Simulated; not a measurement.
# S2Si2Lu2, PBE: a self-consistent calculation at fixed positions

Program: an electronic-structure code (development build), plane waves with its own PAW datasets. The cell is a known structure type with other elements put in, then strained and with its atoms displaced. It was generated, and needn't be a real material.

## Input

Lengths are in Å, energies in eV and positions fractional. Keys for the starting density, mixing and convergence are left out.

```yaml
crystal:
  lattice:
    - [3.826405, -0.108312, -0.022987]
    - [-0.108312, 3.887895, -0.138333]
    - [-0.040719, -0.245047, 6.667866]
  atoms:
    - { symbol: S, position: [0.255322, 0.245054, 0.653731] }
    - { symbol: S, position: [0.765238, 0.740884, 0.365841] }
    - { symbol: Si, position: [0.750241, 0.254391, 0.009226] }
    - { symbol: Si, position: [0.25597, 0.76941, 0.997411] }
    - { symbol: Lu, position: [0.250379, 0.301, 0.22602] }
    - { symbol: Lu, position: [0.767662, 0.727591, 0.76313] }
kpoints:
  mp_grid: { grid: [5, 5, 3], shift: [0.0, 0.0, 0.0] }
magnetization:
  spin_polarized: false
scf:
  occupations: { method: fermi_dirac, width: 0.0414 }
  lower_state_search: "off"
hamiltonian:
  pseudopotentials: { kind: paw }
  xc: pbe
total_charge: 2
basis:
  ecutwfc: 420
```

## Result

- Free energy: -32568.3850 eV per cell, -5428.0642 eV per atom (its zero depends on the PAW datasets)
- Energy extrapolated to zero smearing: -32568.3747 eV per cell
- Valence electrons: 68
- k-points at the start of the run: 38
- Spin: not polarised

Electrons near each atom are the smooth valence density's integral over a sphere (radii in Å: S 1.32, Si 1.40, Lu 1.40). The spheres may overlap, only waves up to 11 Å⁻¹ are summed, and the values aren't ionic charges.

| Atom | Electrons |
|---|---|
| S 1 | 5.09 |
| S 2 | 5.12 |
| Si 3 | 3.59 |
| Si 4 | 3.57 |
| Lu 5 | 23.24 |
| Lu 6 | 23.16 |

Long-wave Fourier components of the smooth valence density, as its integral over the cell times exp(-iG·r), in electrons:

| h k l | d, Å | Re | Im |
|---|---|---|---|
| 0 0 1 | 6.654 | 5.18 | 0.41 |
| 0 1 0 | 3.876 | -8.86 | 0.80 |
| 1 0 0 | 3.822 | 2.28 | -0.13 |
| 0 1 -1 | 3.460 | 29.9 | -4.88 |
| 1 0 -1 | 3.336 | 31.1 | -3.31 |
| 0 0 2 | 3.327 | -33.9 | -2.38 |
| 1 0 1 | 3.292 | -31.0 | 0.21 |
| 0 1 1 | 3.248 | -30.9 | 1.90 |
| 1 -1 0 | 2.802 | 34.5 | 0.45 |
| 1 1 0 | 2.647 | -33.6 | 4.52 |
| 1 -1 1 | 2.622 | 8.58 | 1.25 |
| 0 1 -2 | 2.620 | 18.0 | -1.58 |
| 1 -1 -1 | 2.545 | -8.33 | 0.00 |
| 1 0 -2 | 2.528 | 8.82 | -0.49 |

This state isn't known to be the ground state.
